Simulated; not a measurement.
# InMg3, r2SCAN: a self-consistent calculation at fixed positions

Program: an electronic-structure code (development build), plane waves with its own PAW datasets. The cell is a known structure type with other elements put in, at an estimated volume. It was generated, and needn't be a real material.

## Input

Lengths are in Å, energies in eV and positions fractional. Keys for the starting density, mixing and convergence are left out.

```yaml
crystal:
  lattice:
    - [0.0, 4.643568, 0.0]
    - [4.643568, 0.0, 0.0]
    - [2.321784, 2.321784, -4.498949]
  atoms:
    - { symbol: In, position: [0.0, 0.0, 0.0] }
    - { symbol: Mg, position: [0.5, 0.5, 0.0] }
    - { symbol: Mg, position: [0.25, 0.75, 0.5] }
    - { symbol: Mg, position: [0.75, 0.25, 0.5] }
kpoints:
  mp_grid: { grid: [4, 4, 4], shift: [0.0, 0.0, 0.0] }
magnetization:
  spin_polarized: false
scf:
  occupations: { method: cold, width: 0.1938 }
  lower_state_search: "off"
hamiltonian:
  pseudopotentials: { kind: paw }
  xc: r2scan
basis:
  ecutwfc: 500
```

## Result

- Free energy: -11391.2940 eV per cell, -2847.8235 eV per atom (its zero depends on the PAW datasets)
- Energy extrapolated to zero smearing: -11391.2875 eV per cell
- Valence electrons: 43
- k-points at the start of the run: 13
- Spin: not polarised

Electrons near each atom are the smooth valence density's integral over a sphere (radii in Å: In 1.40, Mg 1.40). The spheres may overlap, only waves up to 11 Å⁻¹ are summed, and the values aren't ionic charges.

| Atom | Electrons |
|---|---|
| In 1 | 11.43 |
| Mg 2 | 8.80 |
| Mg 3 | 8.78 |
| Mg 4 | 8.78 |

Long-wave Fourier components of the smooth valence density, as the integral over the cell of the density times exp(-iG·r), in electrons:

| h k l | d, Å | Re | Im |
|---|---|---|---|
| 0 0 1 | 4.499 | 1.69 | 0.00 |
| 0 1 0 | 4.127 | 1.50 | 0.00 |
| 0 1 1 | 4.127 | 1.50 | 0.00 |
| 1 0 0 | 4.127 | 1.50 | 0.00 |
| 1 0 1 | 4.127 | 1.50 | 0.00 |
| 1 1 1 | 3.284 | 0.87 | 0.00 |
| 1 -1 0 | 3.284 | 0.87 | 0.00 |
| 1 1 0 | 2.652 | 26.6 | 0.00 |
| 1 1 2 | 2.652 | 26.6 | 0.00 |
| 1 -1 1 | 2.652 | 26.6 | 0.00 |
| 1 -1 -1 | 2.652 | 26.6 | 0.00 |
| 0 1 2 | 2.519 | -0.16 | 0.00 |
| 0 1 -1 | 2.519 | -0.16 | 0.00 |
| 1 0 2 | 2.519 | -0.16 | 0.00 |

This state isn't known to be the ground state.
